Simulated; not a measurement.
# Co3B2Ce, r2SCAN: a self-consistent calculation at fixed positions

Program: an electronic-structure code (development build), plane waves with its own PAW datasets. The cell is strained, with displaced atoms. It was generated, and needn't be a real material.

## Input

Lengths are in Å, energies in eV and positions fractional. Keys for the starting density, mixing and convergence are left out.

```yaml
crystal:
  lattice:
    - [4.97662896, -0.01097073, 0.04016399]
    - [-2.4978154, 4.3831006, -0.06467944]
    - [0.02410951, -0.03091229, 3.02375943]
  atoms:
    - { symbol: Co, position: [0.49862091, 0.0032595, 0.50187507] }
    - { symbol: Co, position: [0.50611901, 0.5011283, 0.50690662] }
    - { symbol: Co, position: [0.0004141, 0.49890907, 0.50576713] }
    - { symbol: B, position: [0.33544534, 0.66741966, 0.99344205] }
    - { symbol: B, position: [0.6622205, 0.32689149, 0.98934843] }
    - { symbol: Ce, position: [0.99645469, 0.00010931, 0.99501801] }
kpoints:
  mp_grid: { grid: [4, 4, 6], shift: [0.5, 0.0, 0.0] }
magnetization:
  spin_polarized: false
scf:
  occupations: { method: fermi_dirac, width: 0.0118 }
  lower_state_search: "off"
hamiltonian:
  pseudopotentials: { kind: paw }
  xc: r2scan
basis:
  ecutwfc: 500
```

## Result

- Free energy: -22299.6809 eV per cell, -3716.6135 eV per atom (its zero depends on the PAW datasets)
- Energy extrapolated to zero smearing: -22299.6798 eV per cell
- Valence electrons: 69
- k-points at the start of the run: 48
- Spin: not polarised

Electrons near each atom are the smooth valence density's integral over a sphere (radii in Å: Co 1.39, B 1.15, Ce 1.40). The spheres may overlap, only waves up to 11 Å⁻¹ are summed, and the values aren't ionic charges.

| Atom | Electrons |
|---|---|
| Co 1 | 17.46 |
| Co 2 | 17.45 |
| Co 3 | 17.44 |
| B 4 | 3.00 |
| B 5 | 3.05 |
| Ce 6 | 9.46 |

Long-wave Fourier components of the smooth valence density, as its integral over the cell times exp(-iG·r), in electrons:

| h k l | d, Å | Re | Im |
|---|---|---|---|
| 0 1 0 | 4.377 | -9.24 | -0.34 |
| 1 -1 0 | 4.334 | -9.33 | -0.56 |
| 1 0 0 | 4.318 | -9.39 | 0.55 |
| 0 0 1 | 3.023 | -30.6 | 1.49 |
| 1 -2 0 | 2.522 | -6.42 | -0.47 |
| 1 1 0 | 2.513 | -6.46 | -0.31 |
| 0 1 -1 | 2.511 | 13.5 | 0.95 |
| 1 -1 1 | 2.508 | 13.5 | 0.65 |
| 2 -1 0 | 2.488 | -6.47 | 1.49 |
| 1 0 1 | 2.481 | 13.3 | -0.43 |
| 1 0 -1 | 2.472 | 13.3 | -0.06 |
| 0 1 1 | 2.464 | 13.3 | -0.52 |
| 1 -1 -1 | 2.452 | 13.2 | 0.67 |
| 0 2 0 | 2.188 | 32.1 | -0.46 |

This state isn't known to be the ground state.
